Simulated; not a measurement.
# Ru4Nd2, PBE: a self-consistent calculation at fixed positions

Program: an electronic-structure code (development build), plane waves with its own PAW datasets. The cell is strained, with displaced atoms. It was generated, and needn't be a real material.

## Input

Lengths are in Å, energies in eV and positions fractional. Keys for the starting density, mixing and convergence are left out.

```yaml
crystal:
  lattice:
    - [-0.000453, 3.915478, 3.915702]
    - [3.915336, -0.000183, 3.915431]
    - [3.914909, 3.914781, 0.000244]
  atoms:
    - { symbol: Ru, position: [0.646196, 0.593974, 0.616519] }
    - { symbol: Ru, position: [0.147918, 0.629617, 0.615661] }
    - { symbol: Ru, position: [0.666627, 0.553444, 0.154491] }
    - { symbol: Ru, position: [0.656673, 0.157802, 0.632883] }
    - { symbol: Nd, position: [0.059738, 0.978047, 0.994927] }
    - { symbol: Nd, position: [0.189448, 0.247453, 0.331615] }
kpoints:
  mp_grid: { grid: [4, 4, 4], shift: [0.0, 0.0, 0.0] }
magnetization:
  spin_polarized: false
scf:
  occupations: { method: cold, width: 0.1013 }
  lower_state_search: "off"
hamiltonian:
  pseudopotentials: { kind: paw }
  xc: pbe
basis:
  ecutwfc: 420
```

## Result

- Free energy: -38173.1307 eV per cell, -6362.1885 eV per atom (its zero depends on the PAW datasets)
- Energy extrapolated to zero smearing: -38173.1126 eV per cell
- Valence electrons: 92
- k-points at the start of the run: 36
- Spin: not polarised

Electrons near each atom are the smooth valence density's integral over a sphere (radii in Å: Ru 1.40, Nd 1.40). The spheres may overlap, only waves up to 11 Å⁻¹ are summed, and the values aren't ionic charges.

| Atom | Electrons |
|---|---|
| Ru 1 | 15.22 |
| Ru 2 | 15.06 |
| Ru 3 | 15.12 |
| Ru 4 | 15.28 |
| Nd 5 | 11.59 |
| Nd 6 | 11.74 |

Long-wave Fourier components of the smooth valence density, as its integral over the cell times exp(-iG·r), in electrons:

| h k l | d, Å | Re | Im |
|---|---|---|---|
| 1 0 0 | 4.522 | -0.79 | 8.91 |
| 0 1 0 | 4.521 | -14.5 | 1.48 |
| 1 1 1 | 4.521 | -12.4 | -3.39 |
| 0 0 1 | 4.521 | -15.4 | 7.67 |
| 1 1 0 | 3.915 | 10.0 | -6.33 |
| 0 1 1 | 3.915 | 4.07 | 5.20 |
| 1 0 1 | 3.915 | 1.82 | -2.52 |
| 1 -1 0 | 2.769 | 7.83 | -8.51 |
| 2 1 1 | 2.769 | 8.54 | -6.94 |
| 1 0 -1 | 2.769 | 8.76 | 1.72 |
| 1 2 1 | 2.769 | 12.9 | 4.38 |
| 0 1 -1 | 2.768 | 12.5 | 0.18 |
| 1 1 2 | 2.768 | 9.51 | -9.13 |
| 2 1 0 | 2.361 | 11.0 | 12.3 |

This state isn't known to be the ground state.
